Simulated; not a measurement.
# Zn4In2Ge4, r2SCAN: a self-consistent calculation at fixed positions

Program: an electronic-structure code (development build), plane waves with its own PAW datasets. The cell is a known structure type with other elements put in, at an estimated volume. It was generated, and needn't be a real material.

## Input

Lengths are in Å, energies in eV and positions fractional. Keys for the starting density, mixing and convergence are left out.

```yaml
crystal:
  lattice:
    - [6.696421, 0.0, 0.0]
    - [0.0, 6.696421, 0.0]
    - [0.0, 0.0, 3.842117]
  atoms:
    - { symbol: Zn, position: [0.17836, 0.67836, 0.5] }
    - { symbol: Zn, position: [0.32164, 0.17836, 0.5] }
    - { symbol: Zn, position: [0.82164, 0.32164, 0.5] }
    - { symbol: Zn, position: [0.67836, 0.82164, 0.5] }
    - { symbol: In, position: [0.0, 0.0, 0.0] }
    - { symbol: In, position: [0.5, 0.5, 0.0] }
    - { symbol: Ge, position: [0.37868, 0.87868, 0.0] }
    - { symbol: Ge, position: [0.12132, 0.37868, 0.0] }
    - { symbol: Ge, position: [0.62132, 0.12132, 0.0] }
    - { symbol: Ge, position: [0.87868, 0.62132, 0.0] }
kpoints:
  mp_grid: { grid: [3, 3, 5], shift: [0.0, 0.0, 0.0] }
magnetization:
  spin_polarized: false
scf:
  occupations: { method: fermi_dirac, width: 0.0154 }
  lower_state_search: "off"
hamiltonian:
  pseudopotentials: { kind: paw }
  xc: r2scan
basis:
  ecutwfc: 500
```

## Result

- Free energy: -41733.5553 eV per cell, -4173.3555 eV per atom (its zero depends on the PAW datasets)
- Energy extrapolated to zero smearing: -41733.5529 eV per cell
- Valence electrons: 130
- k-points at the start of the run: 9
- Spin: not polarised

Electrons near each atom are the smooth valence density's integral over a sphere (radii in Å: Zn 1.40, In 1.40, Ge 1.40). The spheres may overlap, only waves up to 11 Å⁻¹ are summed, and the values aren't ionic charges.

| Atom | Electrons |
|---|---|
| Zn 1 | 11.16 |
| Zn 2 | 11.16 |
| Zn 3 | 11.16 |
| Zn 4 | 11.16 |
| In 5 | 11.62 |
| In 6 | 11.62 |
| Ge 7 | 13.24 |
| Ge 8 | 13.24 |
| Ge 9 | 13.24 |
| Ge 10 | 13.24 |

Long-wave Fourier components of the smooth valence density, as its integral over the cell times exp(-iG·r), in electrons:

| h k l | d, Å | Re | Im |
|---|---|---|---|
| 1 1 0 | 4.735 | -12.1 | 0.00 |
| 1 -1 0 | 4.735 | -12.1 | 0.00 |
| 0 0 1 | 3.842 | 24.0 | 0.00 |
| 0 2 0 | 3.348 | -3.87 | 0.00 |
| 2 0 0 | 3.348 | -3.87 | 0.00 |
| 1 2 0 | 2.995 | 3.00 | 0.00 |
| 1 -2 0 | 2.995 | -3.00 | 0.00 |
| 2 1 0 | 2.995 | -3.00 | 0.00 |
| 2 -1 0 | 2.995 | 3.00 | 0.00 |
| 1 1 1 | 2.983 | 1.22 | 0.00 |
| 1 1 -1 | 2.983 | 1.22 | 0.00 |
| 1 -1 1 | 2.983 | 1.22 | 0.00 |
| 1 -1 -1 | 2.983 | 1.22 | 0.00 |
| 0 2 1 | 2.524 | 33.2 | 0.00 |

This state isn't known to be the ground state.
